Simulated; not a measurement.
# Li2Al2O4Co6Sc2, PBE: a self-consistent calculation at fixed positions

Program: an electronic-structure code (development build), plane waves with its own PAW datasets. The cell is a stack of two films. It was generated, and needn't be a real material.

## Input

Lengths are in Å, energies in eV and positions fractional. Keys for the starting density, mixing and convergence are left out.

```yaml
crystal:
  lattice:
    - [3.281599, -0.009298, -0.006606]
    - [-0.714484, 4.275538, 0.01]
    - [-0.026223, 0.026081, 12.963873]
  atoms:
    - { symbol: Li, position: [0.353964, 0.911467, 0.027895] }
    - { symbol: Li, position: [0.808124, 0.827933, 0.201467] }
    - { symbol: Al, position: [0.090317, 0.373273, 0.108352] }
    - { symbol: Al, position: [0.52607, 0.289147, 0.291113] }
    - { symbol: O, position: [0.692028, 0.586988, 0.061139] }
    - { symbol: O, position: [0.149021, 0.499981, 0.241072] }
    - { symbol: O, position: [0.469212, 0.128883, 0.155081] }
    - { symbol: O, position: [0.918207, 0.043577, 0.336998] }
    - { symbol: Co, position: [0.836344, 0.28532, 0.451115] }
    - { symbol: Co, position: [0.822089, 0.271585, 0.736383] }
    - { symbol: Co, position: [0.317898, 0.271021, 0.58346] }
    - { symbol: Co, position: [0.333106, 0.290381, 0.879772] }
    - { symbol: Co, position: [0.825204, 0.785728, 0.601135] }
    - { symbol: Co, position: [0.846533, 0.786934, 0.880031] }
    - { symbol: Sc, position: [0.317913, 0.778352, 0.450283] }
    - { symbol: Sc, position: [0.337544, 0.7727, 0.738205] }
kpoints:
  mp_grid: { grid: [6, 4, 2], shift: [0.0, 0.0, 0.5] }
magnetization:
  spin_polarized: false
scf:
  occupations: { method: cold, width: 0.1583 }
  lower_state_search: "off"
hamiltonian:
  pseudopotentials: { kind: paw }
  xc: pbe
basis:
  ecutwfc: 420
```

## Result

- Free energy: -38785.6486 eV per cell, -2424.1030 eV per atom (its zero depends on the PAW datasets)
- Energy extrapolated to zero smearing: -38785.6578 eV per cell
- Valence electrons: 160
- k-points at the start of the run: 24
- Spin: not polarised

Electrons near each atom are the smooth valence density's integral over a sphere (radii in Å: Li 1.40, Al 1.40, O 0.95, Co 1.39, Sc 1.40). The spheres may overlap, only waves up to 11 Å⁻¹ are summed, and the values aren't ionic charges.

| Atom | Electrons |
|---|---|
| Li 1 | 3.53 |
| Li 2 | 3.68 |
| Al 3 | 3.42 |
| Al 4 | 3.49 |
| O 5 | 5.70 |
| O 6 | 5.86 |
| O 7 | 5.83 |
| O 8 | 5.76 |
| Co 9 | 17.25 |
| Co 10 | 16.69 |
| Co 11 | 16.75 |
| Co 12 | 16.48 |
| Co 13 | 16.80 |
| Co 14 | 16.53 |
| Sc 15 | 9.81 |
| Sc 16 | 10.06 |

Long-wave Fourier components of the smooth valence density, as its integral over the cell times exp(-iG·r), in electrons:

| h k l | d, Å | Re | Im |
|---|---|---|---|
| 0 0 1 | 12.964 | -20.6 | 34.4 |
| 0 0 2 | 6.482 | 2.82 | 5.10 |
| 0 0 3 | 4.321 | -20.3 | 9.41 |
| 0 1 0 | 4.274 | -0.91 | -14.0 |
| 0 1 1 | 4.064 | -2.22 | 9.86 |
| 0 1 -1 | 4.054 | -3.03 | 10.5 |
| 0 1 2 | 3.574 | 2.91 | 3.47 |
| 0 1 -2 | 3.561 | -5.42 | 0.91 |
| 0 0 4 | 3.241 | -17.4 | 5.21 |
| 1 0 0 | 3.235 | 7.51 | 12.3 |
| 1 0 -1 | 3.141 | -5.38 | -4.51 |
| 1 0 1 | 3.136 | -14.3 | -3.53 |
| 0 1 3 | 3.045 | -5.99 | 9.36 |
| 0 1 -3 | 3.033 | 12.2 | 7.16 |

This state isn't known to be the ground state.
